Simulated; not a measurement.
# HfO2, r2SCAN: a self-consistent calculation at fixed positions

Program: an electronic-structure code (development build), plane waves with its own PAW datasets. The cell matches entry 9009016 of the Crystallography Open Database, at 1.041 times its volume per atom.

## Input

Lengths are in Å, energies in eV and positions fractional. Keys for the starting density, mixing and convergence are left out.

```yaml
crystal:
  lattice:
    - [0.0, 2.592156, 2.592156]
    - [2.592156, 0.0, 2.592156]
    - [2.592156, 2.592156, 0.0]
  atoms:
    - { symbol: Hf, position: [0.0, 0.0, 0.0] }
    - { symbol: O, position: [0.25, 0.25, 0.25] }
    - { symbol: O, position: [0.75, 0.75, 0.75] }
kpoints:
  mp_grid: { grid: [6, 6, 6], shift: [0.0, 0.0, 0.0] }
magnetization:
  spin_polarized: false
scf:
  occupations: { method: fermi_dirac }
  lower_state_search: "off"
hamiltonian:
  pseudopotentials: { kind: paw }
  xc: r2scan
basis:
  ecutwfc: 500
```

## Result

- Free energy: -16876.0496 eV per cell, -5625.3499 eV per atom (its zero depends on the PAW datasets)
- Energy extrapolated to zero smearing: -16876.0496 eV per cell
- Valence electrons: 38
- k-points at the start of the run: 16
- Spin: not polarised

Electrons near each atom are the smooth valence density's integral over a sphere (radii in Å: Hf 1.40, O 0.95). The spheres may overlap, only waves up to 11 Å⁻¹ are summed, and the values aren't ionic charges.

| Atom | Electrons |
|---|---|
| Hf 1 | 23.86 |
| O 2 | 5.80 |
| O 3 | 5.80 |

Long-wave Fourier components of the smooth valence density, as its integral over the cell times exp(-iG·r), in electrons:

| h k l | d, Å | Re | Im |
|---|---|---|---|
| 0 0 1 | 2.993 | 17.3 | 0.00 |
| 0 1 0 | 2.993 | 17.3 | 0.00 |
| 1 0 0 | 2.993 | 17.3 | 0.00 |
| 1 1 1 | 2.993 | 17.3 | 0.00 |
| 0 1 1 | 2.592 | 7.36 | 0.00 |
| 1 0 1 | 2.592 | 7.36 | 0.00 |
| 1 1 0 | 2.592 | 7.36 | 0.00 |
| 0 1 -1 | 1.833 | 16.3 | 0.00 |
| 1 0 -1 | 1.833 | 16.3 | 0.00 |
| 1 1 2 | 1.833 | 16.3 | 0.00 |
| 1 2 1 | 1.833 | 16.3 | 0.00 |
| 1 -1 0 | 1.833 | 16.3 | 0.00 |
| 2 1 1 | 1.833 | 16.3 | 0.00 |
| 0 1 2 | 1.563 | 8.47 | 0.00 |

This state isn't known to be the ground state.
